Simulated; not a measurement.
# Mg3Tm3Ga3, PBE: a self-consistent calculation at fixed positions

Program: an electronic-structure code (development build), plane waves with its own PAW datasets. The cell matches entry 7222783 of the Crystallography Open Database, at 1.005 times its volume per atom.

## Input

Lengths are in Å, energies in eV and positions fractional. Keys for the starting density, mixing and convergence are left out.

```yaml
crystal:
  lattice:
    - [3.598924, 6.233517, 0.0]
    - [-3.598924, 6.233517, 0.0]
    - [0.0, 0.0, 4.38683]
  atoms:
    - { symbol: Mg, position: [0.2433, 0.7567, 0.5] }
    - { symbol: Mg, position: [0.7567, 0.0, 0.5] }
    - { symbol: Mg, position: [0.0, 0.2433, 0.5] }
    - { symbol: Tm, position: [0.57157, 0.42843, 0.0] }
    - { symbol: Tm, position: [0.42843, 0.0, 0.0] }
    - { symbol: Tm, position: [0.0, 0.57157, 0.0] }
    - { symbol: Ga, position: [0.6667, 0.6666, 0.5] }
    - { symbol: Ga, position: [0.3333, 0.3334, 0.5] }
    - { symbol: Ga, position: [0.0, 0.0, 0.0] }
kpoints:
  mp_grid: { grid: [3, 3, 4], shift: [0.0, 0.0, 0.5] }
magnetization:
  spin_polarized: false
scf:
  occupations: { method: fermi_dirac }
  lower_state_search: "off"
hamiltonian:
  pseudopotentials: { kind: paw }
  xc: pbe
basis:
  ecutwfc: 420
```

## Result

- Free energy: -55858.4825 eV per cell, -6206.4981 eV per atom (its zero depends on the PAW datasets)
- Energy extrapolated to zero smearing: -55857.8773 eV per cell
- Valence electrons: 138
- k-points at the start of the run: 8
- Spin: not polarised

Electrons near each atom are the smooth valence density's integral over a sphere (radii in Å: Mg 1.40, Tm 1.40, Ga 1.40). The spheres may overlap, only waves up to 11 Å⁻¹ are summed, and the values aren't ionic charges.

| Atom | Electrons |
|---|---|
| Mg 1 | 9.02 |
| Mg 2 | 9.02 |
| Mg 3 | 9.02 |
| Tm 4 | 20.89 |
| Tm 5 | 20.89 |
| Tm 6 | 20.89 |
| Ga 7 | 12.15 |
| Ga 8 | 12.15 |
| Ga 9 | 12.15 |

Long-wave Fourier components of the smooth valence density, as its integral over the cell times exp(-iG·r), in electrons:

| h k l | d, Å | Re | Im |
|---|---|---|---|
| 0 1 0 | 6.234 | -6.80 | 0.00 |
| 1 1 0 | 6.234 | -6.79 | 0.00 |
| 1 0 0 | 6.234 | -6.79 | 0.00 |
| 0 0 1 | 4.387 | 20.7 | 0.00 |
| 1 -1 0 | 3.599 | 2.70 | -13.9 |
| 1 2 0 | 3.599 | 2.70 | -13.9 |
| 2 1 0 | 3.599 | 2.70 | 13.9 |
| 0 1 1 | 3.587 | -2.17 | 0.00 |
| 0 1 -1 | 3.587 | -2.17 | 0.00 |
| 1 1 1 | 3.587 | -2.18 | 0.00 |
| 1 1 -1 | 3.587 | -2.18 | 0.00 |
| 1 0 1 | 3.587 | -2.18 | 0.00 |
| 1 0 -1 | 3.587 | -2.18 | 0.00 |
| 0 2 0 | 3.117 | 28.9 | 0.00 |

This state isn't known to be the ground state.
